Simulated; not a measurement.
# Sn3Lu, PBE with spin-orbit coupling: a self-consistent calculation at fixed positions

Program: an electronic-structure code (development build), plane waves with its own PAW datasets. The cell is a known structure type with other elements put in, at an estimated volume. It was generated, and needn't be a real material.

## Input

Lengths are in Å, energies in eV and positions fractional. Keys for the starting density, mixing and convergence are left out.

```yaml
crystal:
  lattice:
    - [4.679265, 0.0, 0.0]
    - [0.0, 4.679265, 0.0]
    - [0.0, 0.0, 4.679265]
  atoms:
    - { symbol: Sn, position: [0.0, 0.5, 0.5] }
    - { symbol: Sn, position: [0.5, 0.0, 0.5] }
    - { symbol: Sn, position: [0.5, 0.5, 0.0] }
    - { symbol: Lu, position: [0.0, 0.0, 0.0] }
kpoints:
  mp_grid: { grid: [4, 4, 4], shift: [0.0, 0.0, 0.0] }
magnetization:
  noncollinear: true
  spin_orbit: true
scf:
  occupations: { method: fermi_dirac, width: 0.0192 }
hamiltonian:
  pseudopotentials: { kind: paw_fr }
  xc: pbe
basis:
  ecutwfc: 420
```

## Result

- Free energy: -32829.8864 eV per cell, -8207.4716 eV per atom (its zero depends on the PAW datasets)
- Energy extrapolated to zero smearing: -32829.8832 eV per cell
- Valence electrons: 67
- k-points at the start of the run: 10
- Spin: spinor wavefunctions, with every site's spin moment under 0.01 μB

Electrons near each atom are the smooth valence density's integral over a sphere (radii in Å: Sn 1.40, Lu 1.40). The spheres may overlap, only waves up to 11 Å⁻¹ are summed, and the values aren't ionic charges.

| Atom | Electrons |
|---|---|
| Sn 1 | 12.22 |
| Sn 2 | 12.22 |
| Sn 3 | 12.22 |
| Lu 4 | 22.79 |

Long-wave Fourier components of the smooth valence density, as its integral over the cell times exp(-iG·r), in electrons:

| h k l | d, Å | Re | Im |
|---|---|---|---|
| 0 0 1 | 4.679 | 9.97 | 0.00 |
| 0 1 0 | 4.679 | 9.97 | 0.00 |
| 1 0 0 | 4.679 | 9.97 | 0.00 |
| 0 1 1 | 3.309 | 9.18 | 0.00 |
| 0 1 -1 | 3.309 | 9.18 | 0.00 |
| 1 0 1 | 3.309 | 9.18 | 0.00 |
| 1 0 -1 | 3.309 | 9.18 | 0.00 |
| 1 1 0 | 3.309 | 9.18 | 0.00 |
| 1 -1 0 | 3.309 | 9.18 | 0.00 |
| 1 1 1 | 2.702 | 38.2 | 0.00 |
| 1 1 -1 | 2.702 | 38.2 | 0.00 |
| 1 -1 1 | 2.702 | 38.2 | 0.00 |
| 1 -1 -1 | 2.702 | 38.2 | 0.00 |
| 0 0 2 | 2.340 | 33.4 | 0.00 |

This state isn't known to be the ground state.
